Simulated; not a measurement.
# Zn2Ni2Mg, r2SCAN: a self-consistent calculation at fixed positions

Program: an electronic-structure code (development build), plane waves with its own PAW datasets. The cell is a crystal's, with a point defect. It was generated, and needn't be a real material.

## Input

Lengths are in Å, energies in eV and positions fractional. Keys for the starting density, mixing and convergence are left out.

```yaml
crystal:
  lattice:
    - [-2.901561, 0.049628, 2.749932]
    - [3.130452, 0.012327, 2.978823]
    - [-0.037301, 6.185153, 0.061955]
  atoms:
    - { symbol: Zn, position: [0.016856, 0.482682, 0.275436] }
    - { symbol: Zn, position: [0.49446, 0.982341, 0.742009] }
    - { symbol: Ni, position: [0.999387, 0.023653, 0.994814] }
    - { symbol: Ni, position: [0.514763, 0.515953, 0.511561] }
    - { symbol: Mg, position: [0.991759, 0.877271, 0.553173] }
kpoints:
  mp_grid: { grid: [5, 4, 3], shift: [0.0, 0.5, 0.5] }
magnetization:
  spin_polarized: false
scf:
  occupations: { method: cold, width: 0.1058 }
  lower_state_search: "off"
hamiltonian:
  pseudopotentials: { kind: paw }
  xc: r2scan
basis:
  ecutwfc: 500
```

## Result

- Free energy: -20264.2280 eV per cell, -4052.8456 eV per atom (its zero depends on the PAW datasets)
- Energy extrapolated to zero smearing: -20264.2274 eV per cell
- Valence electrons: 70
- k-points at the start of the run: 30
- Spin: not polarised

Electrons near each atom are the smooth valence density's integral over a sphere (radii in Å: Zn 1.40, Ni 1.38, Mg 1.40). The spheres may overlap, only waves up to 11 Å⁻¹ are summed, and the values aren't ionic charges.

| Atom | Electrons |
|---|---|
| Zn 1 | 11.19 |
| Zn 2 | 11.39 |
| Ni 3 | 17.21 |
| Ni 4 | 17.49 |
| Mg 5 | 9.23 |

Long-wave Fourier components of the smooth valence density, as its integral over the cell times exp(-iG·r), in electrons:

| h k l | d, Å | Re | Im |
|---|---|---|---|
| 0 0 1 | 6.184 | -10.7 | 4.86 |
| 0 1 0 | 4.315 | 5.68 | 5.04 |
| 1 0 0 | 3.991 | 7.83 | 0.55 |
| 0 1 1 | 3.550 | 21.1 | 10.7 |
| 0 1 -1 | 3.528 | 28.5 | -27.9 |
| 1 0 1 | 3.391 | 19.8 | -17.3 |
| 1 0 -1 | 3.317 | 21.3 | 14.1 |
| 0 0 2 | 3.092 | 16.4 | -3.64 |
| 1 -1 0 | 3.009 | 15.8 | -0.03 |
| 1 1 0 | 2.857 | 14.6 | -0.70 |
| 1 -1 1 | 2.720 | -0.77 | 8.58 |
| 1 -1 -1 | 2.691 | -5.59 | 2.88 |
| 1 1 1 | 2.615 | -2.61 | -1.06 |
| 1 1 -1 | 2.573 | -2.13 | -6.70 |

This state isn't known to be the ground state.
